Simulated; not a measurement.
# Tb4Sn2S10, PBE: a self-consistent calculation at fixed positions

Program: an electronic-structure code (development build), plane waves with its own PAW datasets. The cell is strained, with displaced atoms. It was generated, and needn't be a real material.

## Input

Lengths are in Å, energies in eV and positions fractional. Keys for the starting density, mixing and convergence are left out.

```yaml
crystal:
  lattice:
    - [7.683152, 0.000161, -3.6e-05]
    - [0.000235, 11.197782, -6.3e-05]
    - [-1.8e-05, -2.1e-05, 3.789221]
  atoms:
    - { symbol: Tb, position: [0.456126, 0.150326, 0.496676] }
    - { symbol: Tb, position: [0.545957, 0.815871, 0.531648] }
    - { symbol: Tb, position: [0.994746, 0.312654, 0.484795] }
    - { symbol: Tb, position: [0.038788, 0.674176, 0.472507] }
    - { symbol: Sn, position: [0.018089, 0.020435, 0.954559] }
    - { symbol: Sn, position: [0.507031, 0.498882, 0.970913] }
    - { symbol: S, position: [0.832134, 0.096937, 0.559038] }
    - { symbol: S, position: [0.190634, 0.918395, 0.569235] }
    - { symbol: S, position: [0.32737, 0.422872, 0.563233] }
    - { symbol: S, position: [0.643051, 0.594522, 0.509471] }
    - { symbol: S, position: [0.178481, 0.188696, 0.053657] }
    - { symbol: S, position: [0.841675, 0.791078, 0.020678] }
    - { symbol: S, position: [0.7069, 0.3178, 0.949268] }
    - { symbol: S, position: [0.324136, 0.6855, 0.959671] }
    - { symbol: S, position: [0.462049, 0.980887, 0.046838] }
    - { symbol: S, position: [0.994974, 0.510991, 0.018189] }
kpoints:
  mp_grid: { grid: [3, 2, 5], shift: [0.0, 0.0, 0.5] }
magnetization:
  spin_polarized: false
scf:
  occupations: { method: fermi_dirac }
  lower_state_search: "off"
hamiltonian:
  pseudopotentials: { kind: paw }
  xc: pbe
basis:
  ecutwfc: 420
```

## Result

- Free energy: -60840.9225 eV per cell, -3802.5577 eV per atom (its zero depends on the PAW datasets)
- Energy extrapolated to zero smearing: -60839.3273 eV per cell
- Valence electrons: 164
- k-points at the start of the run: 16
- Spin: not polarised

Electrons near each atom are the smooth valence density's integral over a sphere (radii in Å: Tb 1.40, Sn 1.40, S 1.32). The spheres may overlap, only waves up to 11 Å⁻¹ are summed, and the values aren't ionic charges.

| Atom | Electrons |
|---|---|
| Tb 1 | 16.85 |
| Tb 2 | 16.90 |
| Tb 3 | 16.89 |
| Tb 4 | 16.90 |
| Sn 5 | 12.59 |
| Sn 6 | 12.57 |
| S 7 | 5.49 |
| S 8 | 5.42 |
| S 9 | 5.47 |
| S 10 | 5.53 |
| S 11 | 5.60 |
| S 12 | 5.33 |
| S 13 | 5.29 |
| S 14 | 5.38 |
| S 15 | 5.45 |
| S 16 | 5.35 |

Long-wave Fourier components of the smooth valence density, as the integral over the cell of the density times exp(-iG·r), in electrons:

| h k l | d, Å | Re | Im |
|---|---|---|---|
| 0 1 0 | 11.198 | 1.34 | 0.94 |
| 1 0 0 | 7.683 | 1.11 | -6.12 |
| 1 1 0 | 6.335 | -7.35 | -8.69 |
| 1 -1 0 | 6.335 | -1.11 | 2.71 |
| 0 2 0 | 5.599 | -9.63 | -9.09 |
| 1 2 0 | 4.525 | -14.3 | -5.50 |
| 1 -2 0 | 4.525 | 0.74 | -1.52 |
| 2 0 0 | 3.842 | 58.2 | -5.20 |
| 0 0 1 | 3.789 | -27.5 | 6.56 |
| 0 3 0 | 3.733 | 0.02 | -8.28 |
| 2 1 0 | 3.634 | 13.8 | 4.18 |
| 2 -1 0 | 3.634 | -14.6 | 3.47 |
| 0 1 -1 | 3.589 | -1.40 | -3.10 |
| 0 1 1 | 3.589 | -3.74 | 1.41 |

This state isn't known to be the ground state. Spin polarisation was switched off, and a magnetic state may lie much lower.
